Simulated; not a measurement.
# SnNi2Cu, r2SCANh: a self-consistent calculation at fixed positions

Program: an electronic-structure code (development build), plane waves with its own PAW datasets. The cell is strained, with displaced atoms. It was generated, and needn't be a real material.

## Input

Lengths are in Å, energies in eV and positions fractional. Keys for the starting density, mixing and convergence are left out.

```yaml
crystal:
  lattice:
    - [0.026301, 3.045246, 3.040745]
    - [3.012924, 0.01419, 3.052856]
    - [3.011918, 3.056351, 0.015195]
  atoms:
    - { symbol: Sn, position: [0.497483, 0.522588, 0.524198] }
    - { symbol: Ni, position: [0.277752, 0.258303, 0.232055], spin: 2.0 }
    - { symbol: Ni, position: [0.781857, 0.762463, 0.688758], spin: 2.0 }
    - { symbol: Cu, position: [0.029764, 0.000773, 0.993931], spin: 1.0 }
kpoints:
  mp_grid: { grid: [5, 5, 5], shift: [0, 0, 0] }
magnetization:
  spin_polarized: true
scf:
  occupations: { method: fermi_dirac, width: 0.0157 }
hamiltonian:
  pseudopotentials: { kind: paw }
  xc: r2scanh
basis:
  ecutwfc: 500
```

## Result

- Free energy: -24357.0295 eV per cell, -6089.2574 eV per atom (its zero depends on the PAW datasets)
- Energy extrapolated to zero smearing: -24357.0294 eV per cell
- Valence electrons: 69
- k-points at the start of the run: 63
- Spin: collinear
- Total spin moment of the cell: about 0.1 μB

Electrons near each atom are the smooth valence density's integral over a sphere (radii in Å: Sn 1.40, Ni 1.38, Cu 1.40). The spheres may overlap, only waves up to 11 Å⁻¹ are summed, and the values aren't ionic charges. The spin moments are the program's own, from other spheres that don't overlap.

| Atom | Electrons | Spin moment, μB |
|---|---|---|
| Sn 1 | 12.48 | 0.00 |
| Ni 2 | 17.76 | 0.04 |
| Ni 3 | 17.77 | 0.03 |
| Cu 4 | 18.64 | 0.01 |

Long-wave Fourier components of the smooth valence density, as the integral over the cell of the density times exp(-iG·r), in electrons:

| h k l | d, Å | Re | Im |
|---|---|---|---|
| 1 1 1 | 3.517 | 9.76 | 0.13 |
| 0 1 0 | 3.495 | 6.83 | 1.20 |
| 0 0 1 | 3.494 | 2.60 | 0.99 |
| 1 0 0 | 3.476 | 6.47 | -3.10 |
| 1 0 1 | 3.044 | -4.60 | -5.02 |
| 1 1 0 | 3.039 | -4.07 | 3.06 |
| 0 1 1 | 2.999 | -4.31 | -6.89 |
| 2 1 1 | 2.152 | 38.7 | -9.72 |
| 0 1 -1 | 2.150 | 38.7 | -7.27 |
| 1 1 2 | 2.145 | 38.1 | 1.49 |
| 1 2 1 | 2.144 | 39.2 | -5.73 |
| 1 -1 0 | 2.127 | 39.3 | -3.98 |
| 1 0 -1 | 2.125 | 37.0 | -11.0 |
| 2 1 2 | 1.839 | 1.41 | -1.57 |

This state isn't known to be the ground state.
